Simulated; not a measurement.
# Th2Mg4, a composed functional: a self-consistent calculation at fixed positions

Program: an electronic-structure code (development build), plane waves with its own PAW datasets. The cell is strained, with displaced atoms. It was generated, and needn't be a real material.

## Input

Lengths are in Å, energies in eV and positions fractional. Keys for the starting density, mixing and convergence are left out.

```yaml
crystal:
  lattice:
    - [-0.009132, 4.270934, 4.249591]
    - [4.380861, -0.067307, 4.307766]
    - [4.359224, 4.307471, -0.045669]
  atoms:
    - { symbol: Th, position: [0.027031, 0.025011, 0.014909] }
    - { symbol: Th, position: [0.160483, 0.266745, 0.267499] }
    - { symbol: Mg, position: [0.643247, 0.662132, 0.625623] }
    - { symbol: Mg, position: [0.137065, 0.652481, 0.609687] }
    - { symbol: Mg, position: [0.609448, 0.607687, 0.09519] }
    - { symbol: Mg, position: [0.653413, 0.115153, 0.657223] }
kpoints:
  mp_grid: { grid: [4, 4, 4], shift: [0.0, 0.0, 0.0] }
magnetization:
  spin_polarized: false
scf:
  occupations: { method: gaussian, width: 0.0777 }
  lower_state_search: "off"
hamiltonian:
  pseudopotentials: { kind: paw }
  xc: { exchange: { pbe: 0.42, rpw86: 0.58 }, correlation: lyp }
basis:
  ecutwfc: 420
```

## Result

- Free energy: -34261.9196 eV per cell, -5710.3199 eV per atom (its zero depends on the PAW datasets)
- Energy extrapolated to zero smearing: -34261.9097 eV per cell
- Valence electrons: 64
- k-points at the start of the run: 36
- Spin: not polarised

Electrons near each atom are the smooth valence density's integral over a sphere (radii in Å: Th 1.40, Mg 1.40). The spheres may overlap, only waves up to 11 Å⁻¹ are summed, and the values aren't ionic charges.

| Atom | Electrons |
|---|---|
| Th 1 | 8.54 |
| Th 2 | 8.56 |
| Mg 3 | 9.00 |
| Mg 4 | 9.00 |
| Mg 5 | 9.05 |
| Mg 6 | 9.03 |

Long-wave Fourier components of the smooth valence density, as its integral over the cell times exp(-iG·r), in electrons:

| h k l | d, Å | Re | Im |
|---|---|---|---|
| 0 1 0 | 5.060 | -2.87 | 5.14 |
| 0 0 1 | 5.027 | -3.49 | 5.52 |
| 1 0 0 | 4.969 | 0.42 | 4.95 |
| 1 1 1 | 4.955 | -5.81 | -9.32 |
| 0 1 1 | 4.375 | -3.91 | -0.47 |
| 1 0 1 | 4.322 | -6.13 | -4.45 |
| 1 1 0 | 4.301 | 2.26 | -4.83 |
| 0 1 -1 | 3.086 | 7.69 | -5.12 |
| 1 -1 0 | 3.085 | 7.17 | 4.20 |
| 1 2 1 | 3.071 | 7.12 | 5.84 |
| 1 1 2 | 3.064 | 7.71 | -6.43 |
| 1 0 -1 | 3.063 | 6.95 | 3.35 |
| 2 1 1 | 3.012 | 4.51 | 5.63 |
| 0 2 1 | 2.644 | 18.1 | 5.18 |

This state isn't known to be the ground state.
